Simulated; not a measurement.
# Pd3Tl3Nd3, PBE: a self-consistent calculation at fixed positions

Program: an electronic-structure code (development build), plane waves with its own PAW datasets. The cell is strained, with displaced atoms. It was generated, and needn't be a real material.

## Input

Lengths are in Å, energies in eV and positions fractional. Keys for the starting density, mixing and convergence are left out.

```yaml
crystal:
  lattice:
    - [3.841959, 6.884361, 0.018943]
    - [-3.919287, 6.929007, 0.061567]
    - [-0.021296, 0.023223, 3.916319]
  atoms:
    - { symbol: Pd, position: [0.011878, 0.015184, 0.497709] }
    - { symbol: Tl, position: [0.245671, 0.769076, 0.979795] }
    - { symbol: Tl, position: [0.745229, 0.006409, 0.962654] }
    - { symbol: Tl, position: [0.995378, 0.283197, 0.936232] }
    - { symbol: Nd, position: [0.555969, 0.438969, 0.599768] }
    - { symbol: Nd, position: [0.406725, 0.015991, 0.566981] }
    - { symbol: Nd, position: [0.016641, 0.554698, 0.453382] }
    - { symbol: Pd, position: [0.328933, 0.356683, 0.944923] }
    - { symbol: Pd, position: [0.633506, 0.681102, 0.989563] }
kpoints:
  mp_grid: { grid: [3, 3, 5], shift: [0.0, 0.5, 0.5] }
magnetization:
  spin_polarized: false
scf:
  occupations: { method: fermi_dirac }
  lower_state_search: "off"
hamiltonian:
  pseudopotentials: { kind: paw }
  xc: pbe
basis:
  ecutwfc: 420
```

## Result

- Free energy: -77243.0940 eV per cell, -8582.5660 eV per atom (its zero depends on the PAW datasets)
- Energy extrapolated to zero smearing: -77242.1825 eV per cell
- Valence electrons: 135
- k-points at the start of the run: 23
- Spin: not polarised

Electrons near each atom are the smooth valence density's integral over a sphere (radii in Å: Pd 1.40, Tl 1.40, Nd 1.40). The spheres may overlap, only waves up to 11 Å⁻¹ are summed, and the values aren't ionic charges.

| Atom | Electrons |
|---|---|
| Pd 1 | 17.34 |
| Tl 2 | 11.51 |
| Tl 3 | 11.38 |
| Tl 4 | 11.50 |
| Nd 5 | 11.67 |
| Nd 6 | 11.59 |
| Nd 7 | 11.59 |
| Pd 8 | 17.46 |
| Pd 9 | 17.33 |

Long-wave Fourier components of the smooth valence density, as its integral over the cell times exp(-iG·r), in electrons:

| h k l | d, Å | Re | Im |
|---|---|---|---|
| 1 1 0 | 6.906 | 3.37 | -3.68 |
| 0 1 0 | 6.798 | -0.72 | -1.43 |
| 1 0 0 | 6.733 | -0.28 | -6.81 |
| 1 2 0 | 3.979 | 25.0 | 0.98 |
| 2 1 0 | 3.940 | 18.3 | -3.03 |
| 0 0 1 | 3.916 | 15.2 | 18.2 |
| 1 -1 0 | 3.880 | 20.6 | 9.53 |
| 2 2 0 | 3.453 | 3.58 | -1.94 |
| 1 1 1 | 3.424 | -9.09 | 3.13 |
| 0 1 1 | 3.416 | -5.51 | 3.40 |
| 0 2 0 | 3.399 | 13.1 | 3.65 |
| 1 0 -1 | 3.391 | -17.8 | 11.1 |
| 1 1 -1 | 3.389 | -9.63 | -0.67 |
| 1 0 1 | 3.380 | -13.3 | -6.29 |

This state isn't known to be the ground state.
